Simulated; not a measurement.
# EuF3Cs, PBE +U: a self-consistent calculation at fixed positions

Program: an electronic-structure code (development build), plane waves with its own PAW datasets. The cell is a known structure type with other elements put in, at an estimated volume. It was generated, and needn't be a real material.

## Input

Lengths are in Å, energies in eV and positions fractional. Keys for the starting density, mixing and convergence are left out.

```yaml
crystal:
  lattice:
    - [5.04139145, 0.0, 0.0]
    - [0.0, 5.04139145, 0.0]
    - [0.0, 0.0, 5.04139145]
  atoms:
    - { symbol: Eu, position: [0.0, 0.0, 0.0], spin: 7.0 }
    - { symbol: F, position: [0.5, 0.0, 0.0] }
    - { symbol: F, position: [0.0, 0.5, 0.0] }
    - { symbol: F, position: [0.0, 0.0, 0.5] }
    - { symbol: Cs, position: [0.5, 0.5, 0.5] }
kpoints:
  mp_grid: { grid: [4, 4, 4], shift: [0.0, 0.0, 0.0] }
magnetization:
  spin_polarized: true
scf:
  occupations: { method: fermi_dirac, width: 0.0321 }
hamiltonian:
  pseudopotentials: { kind: paw }
  xc: pbe
  hubbard:
    projectors: all-electron-ortho-atomic
    sites: [{ species: Eu, l: f, u_eff: 6.35 }]
basis:
  ecutwfc: 420
```

## Result

- Free energy: -16870.2823 eV per cell, -3374.0565 eV per atom (its zero depends on the PAW datasets)
- Energy extrapolated to zero smearing: -16870.2823 eV per cell
- Valence electrons: 47
- k-points at the start of the run: 10
- Spin: collinear
- Total spin moment of the cell: about 7.0 μB

Electrons near each atom are the smooth valence density's integral over a sphere (radii in Å: Eu 1.40, F 0.96, Cs 1.40). The spheres may overlap, only waves up to 11 Å⁻¹ are summed, and the values aren't ionic charges. The spin moments are the program's own, from other spheres that don't overlap.

| Atom | Electrons | Spin moment, μB |
|---|---|---|
| Eu 1 | 14.82 | 6.79 |
| F 2 | 6.67 | -0.01 |
| F 3 | 6.67 | -0.01 |
| F 4 | 6.67 | -0.01 |
| Cs 5 | 6.67 | 0.00 |

Eigenvalues of the Hubbard occupation matrices (spin up; spin down):

- Eu 1 4f: 1.00 1.00 1.00 1.00 1.00 1.00 1.00; 0.00 0.00 0.00 0.00 0.00 0.00 0.00

Long-wave Fourier components of the smooth valence density, as its integral over the cell times exp(-iG·r), in electrons:

| h k l | d, Å | Re | Im |
|---|---|---|---|
| 0 0 1 | 5.041 | 14.2 | 0.00 |
| 0 1 0 | 5.041 | 14.2 | 0.00 |
| 1 0 0 | 5.041 | 14.2 | 0.00 |
| 0 1 1 | 3.565 | 9.21 | 0.00 |
| 0 1 -1 | 3.565 | 9.21 | 0.00 |
| 1 0 1 | 3.565 | 9.21 | 0.00 |
| 1 0 -1 | 3.565 | 9.21 | 0.00 |
| 1 1 0 | 3.565 | 9.21 | 0.00 |
| 1 -1 0 | 3.565 | 9.21 | 0.00 |
| 1 1 1 | 2.911 | -9.59 | 0.00 |
| 1 1 -1 | 2.911 | -9.59 | 0.00 |
| 1 -1 1 | 2.911 | -9.59 | 0.00 |
| 1 -1 -1 | 2.911 | -9.59 | 0.00 |
| 0 0 2 | 2.521 | 25.2 | 0.00 |

This state isn't known to be the ground state.
